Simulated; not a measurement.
# TiC2N2, a composed functional: a self-consistent calculation at fixed positions

Program: an electronic-structure code (development build), plane waves with its own PAW datasets. The system is an isolated atom, molecule or cluster in a periodic box.

## Input

Lengths are in Å, energies in eV and positions fractional. Keys for the starting density, mixing and convergence are left out.

```yaml
crystal:
  lattice:
    - [17.802353, 0.0, 0.0]
    - [0.0, 17.802353, 0.0]
    - [0.0, 0.0, 17.802353]
  atoms:
    - { symbol: Ti, position: [0.5, 0.5, 0.5], spin: 1 }
    - { symbol: C, position: [0.5, 0.5, 0.630705398] }
    - { symbol: "N", position: [0.5, 0.5, 0.695865323] }
    - { symbol: C, position: [0.5, 0.5, 0.369294602] }
    - { symbol: "N", position: [0.5, 0.5, 0.304134677] }
kpoints:
  mp_grid: { grid: [1, 1, 1], shift: [0.0, 0.0, 0.0] }
magnetization:
  spin_polarized: true
scf:
  occupations: { method: fermi_dirac, width: 0.0277 }
hamiltonian:
  pseudopotentials: { kind: paw }
  xc: { exchange: r2scan, correlation: pbesol }
basis:
  ecutwfc: 500
```

## Result

- Free energy: -3779.3859 eV per cell, -755.8772 eV per atom (its zero depends on the PAW datasets)
- Energy extrapolated to zero smearing: -3779.3859 eV per cell
- Valence electrons: 30
- k-points at the start of the run: 1
- Spin: collinear
- Total spin moment of the cell: about 2.0 μB

Electrons near each atom are the smooth valence density's integral over a sphere (radii in Å: Ti 1.40, C 1.06, N 1.02). The spheres may overlap, only waves up to 11 Å⁻¹ are summed, and the values aren't ionic charges. The spin moments are the program's own, from other spheres that don't overlap.

| Atom | Electrons | Spin moment, μB |
|---|---|---|
| Ti 1 | 10.32 | 1.38 |
| C 2 | 4.61 | -0.01 |
| N 3 | 5.23 | -0.01 |
| C 4 | 4.61 | -0.01 |
| N 5 | 5.23 | -0.01 |

Long-wave Fourier components of the smooth valence density, as its integral over the cell times exp(-iG·r), in electrons:

| h k l | d, Å | Re | Im |
|---|---|---|---|
| 0 0 1 | 17.802 | -20.0 | 0.00 |
| 0 1 0 | 17.802 | -29.5 | 0.00 |
| 1 0 0 | 17.802 | -29.5 | 0.00 |
| 0 1 1 | 12.588 | 19.7 | 0.00 |
| 0 1 -1 | 12.588 | 19.7 | 0.00 |
| 1 0 1 | 12.588 | 19.7 | 0.00 |
| 1 0 -1 | 12.588 | 19.7 | 0.00 |
| 1 1 0 | 12.588 | 29.1 | 0.00 |
| 1 -1 0 | 12.588 | 29.1 | 0.00 |
| 1 1 1 | 10.278 | -19.4 | 0.00 |
| 1 1 -1 | 10.278 | -19.4 | 0.00 |
| 1 -1 1 | 10.278 | -19.4 | 0.00 |
| 1 -1 -1 | 10.278 | -19.4 | 0.00 |
| 0 0 2 | 8.901 | 2.17 | 0.00 |

A later search on this cell and these settings reached a state 26 meV per atom lower, so the state above isn't the ground state.
